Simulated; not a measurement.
# O6V4, HSE06: a self-consistent calculation at fixed positions

Program: an electronic-structure code (development build), plane waves with its own PAW datasets. The cell is strained, with displaced atoms. It was generated, and needn't be a real material.

## Input

Lengths are in Å, energies in eV and positions fractional. Keys for the starting density, mixing and convergence are left out.

```yaml
crystal:
  lattice:
    - [4.27479062, 2.4832223, 0.00171956]
    - [4.27350896, -2.48101874, -0.00179004]
    - [5.53800427, -0.00183289, -4.61492929]
  atoms:
    - { symbol: O, position: [0.18339373, 0.49180397, 0.25847728] }
    - { symbol: O, position: [0.48891827, 0.80833237, 0.26097348] }
    - { symbol: O, position: [0.79968259, 0.49403888, 0.75794346] }
    - { symbol: O, position: [0.51008961, 0.19253359, 0.73980602] }
    - { symbol: O, position: [0.19092381, 0.81536151, 0.7473596] }
    - { symbol: O, position: [0.81151693, 0.18728691, 0.25553943] }
    - { symbol: V, position: [0.77510553, 0.76858043, 0.95447885] }
    - { symbol: V, position: [0.2263688, 0.23157646, 0.54741381] }
    - { symbol: V, position: [0.21933562, 0.23078662, 0.04516333] }
    - { symbol: V, position: [0.77154329, 0.76871627, 0.45584577] }
kpoints:
  mp_grid: { grid: [3, 3, 2], shift: [0, 0, 0] }
magnetization:
  spin_polarized: false
scf:
  occupations: { method: fermi_dirac }
hamiltonian:
  pseudopotentials: { kind: paw }
  xc: hse06
basis:
  ecutwfc: 420
```

## Result

The hybrid ran on the mesh above. Its free energy and density were then corrected to a 5×5×4 mesh, by adding the change that a PBE run showed between the two meshes.

- Free energy: -15043.5360 eV per cell, -1504.3536 eV per atom (its zero depends on the PAW datasets)
- Valence electrons: 88
- k-points at the start of the run: 10
- Spin: not polarised

Electrons near each atom are the smooth valence density's integral over a sphere (radii in Å: O 0.95, V 1.40). The spheres may overlap, only waves up to 11 Å⁻¹ are summed, and the values aren't ionic charges.

| Atom | Electrons |
|---|---|
| O 1 | 5.83 |
| O 2 | 5.76 |
| O 3 | 5.81 |
| O 4 | 5.78 |
| O 5 | 6.32 |
| O 6 | 6.35 |
| V 7 | 14.31 |
| V 8 | 14.65 |
| V 9 | 14.50 |
| V 10 | 14.51 |

Long-wave Fourier components of the smooth valence density, as its integral over the cell times exp(-iG·r), in electrons:

| h k l | d, Å | Re | Im |
|---|---|---|---|
| 0 0 1 | 4.615 | -0.98 | 0.23 |
| 1 1 1 | 4.122 | -0.09 | -0.03 |
| 0 1 1 | 4.080 | 0.12 | 0.06 |
| 1 0 1 | 4.079 | 0.28 | -0.22 |
| 1 0 0 | 3.679 | 3.29 | 0.22 |
| 0 1 0 | 3.674 | 1.97 | -0.47 |
| 1 1 2 | 3.580 | -37.5 | 0.17 |
| 1 1 0 | 2.736 | -26.9 | -0.80 |
| 0 1 2 | 2.673 | -12.0 | -0.28 |
| 1 0 2 | 2.670 | -10.4 | 0.18 |
| 1 -1 0 | 2.482 | 16.9 | 0.27 |
| 2 1 2 | 2.471 | -7.96 | -0.12 |
| 1 2 2 | 2.470 | -6.30 | 0.03 |
| 1 0 -1 | 2.347 | 1.28 | 0.74 |

This state isn't known to be the ground state.
